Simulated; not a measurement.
# Pb4O2F2Cl2, r2SCAN: a self-consistent calculation at fixed positions

Program: an electronic-structure code (development build), plane waves with its own PAW datasets. The cell is strained, with displaced atoms. It was generated, and needn't be a real material.

## Input

Lengths are in Å, energies in eV and positions fractional. Keys for the starting density, mixing and convergence are left out.

```yaml
crystal:
  lattice:
    - [-5.884119, 0.103764, -0.024785]
    - [0.103851, -5.732965, 0.022897]
    - [-0.024766, 2.841412, 6.141504]
  atoms:
    - { symbol: Pb, position: [0.779541, 0.907431, 0.302882] }
    - { symbol: Pb, position: [0.228295, 0.385498, 0.284635] }
    - { symbol: Pb, position: [0.778315, 0.581995, 0.70283] }
    - { symbol: Pb, position: [0.201402, 0.089654, 0.69461] }
    - { symbol: O, position: [0.97371, 0.248327, 0.498748] }
    - { symbol: O, position: [0.001226, 0.745684, 0.502318] }
    - { symbol: F, position: [0.50172, 0.258683, 0.49717] }
    - { symbol: F, position: [0.492395, 0.741119, 0.488511] }
    - { symbol: Cl, position: [0.789901, 0.268274, 0.01449] }
    - { symbol: Cl, position: [0.222802, 0.746899, 0.01119] }
kpoints:
  mp_grid: { grid: [3, 4, 3], shift: [0.5, 0.0, 0.5] }
magnetization:
  spin_polarized: false
scf:
  occupations: { method: fermi_dirac }
  lower_state_search: "off"
hamiltonian:
  pseudopotentials: { kind: paw }
  xc: r2scan
basis:
  ecutwfc: 500
```

## Result

- Free energy: -52613.4742 eV per cell, -5261.3474 eV per atom (its zero depends on the PAW datasets)
- Energy extrapolated to zero smearing: -52613.4742 eV per cell
- Valence electrons: 96
- k-points at the start of the run: 19
- Spin: not polarised

Electrons near each atom are the smooth valence density's integral over a sphere (radii in Å: Pb 1.40, O 0.95, F 0.96, Cl 1.28). The spheres may overlap, only waves up to 11 Å⁻¹ are summed, and the values aren't ionic charges.

| Atom | Electrons |
|---|---|
| Pb 1 | 11.93 |
| Pb 2 | 11.80 |
| Pb 3 | 11.90 |
| Pb 4 | 11.91 |
| O 5 | 5.73 |
| O 6 | 5.69 |
| F 7 | 6.72 |
| F 8 | 6.71 |
| Cl 9 | 6.20 |
| Cl 10 | 6.19 |

Long-wave Fourier components of the smooth valence density, as its integral over the cell times exp(-iG·r), in electrons:

| h k l | d, Å | Re | Im |
|---|---|---|---|
| 0 0 1 | 6.153 | -26.1 | -1.82 |
| 1 0 0 | 5.881 | 9.52 | 0.84 |
| 0 1 0 | 5.210 | -0.94 | -1.52 |
| 0 1 -1 | 5.179 | -0.63 | 0.99 |
| 1 0 -1 | 4.269 | 2.35 | -3.17 |
| 1 0 1 | 4.234 | 1.00 | 0.47 |
| 1 -1 0 | 3.971 | 11.9 | -0.45 |
| 1 -1 1 | 3.943 | 13.3 | 0.06 |
| 1 1 -1 | 3.833 | -16.2 | -1.38 |
| 1 1 0 | 3.832 | -8.06 | -2.16 |
| 0 1 1 | 3.348 | -1.61 | -0.66 |
| 0 1 -2 | 3.323 | 1.14 | 0.17 |
| 0 0 2 | 3.076 | 2.19 | -1.46 |
| 1 -1 -1 | 2.945 | -33.7 | 1.16 |

This state isn't known to be the ground state.
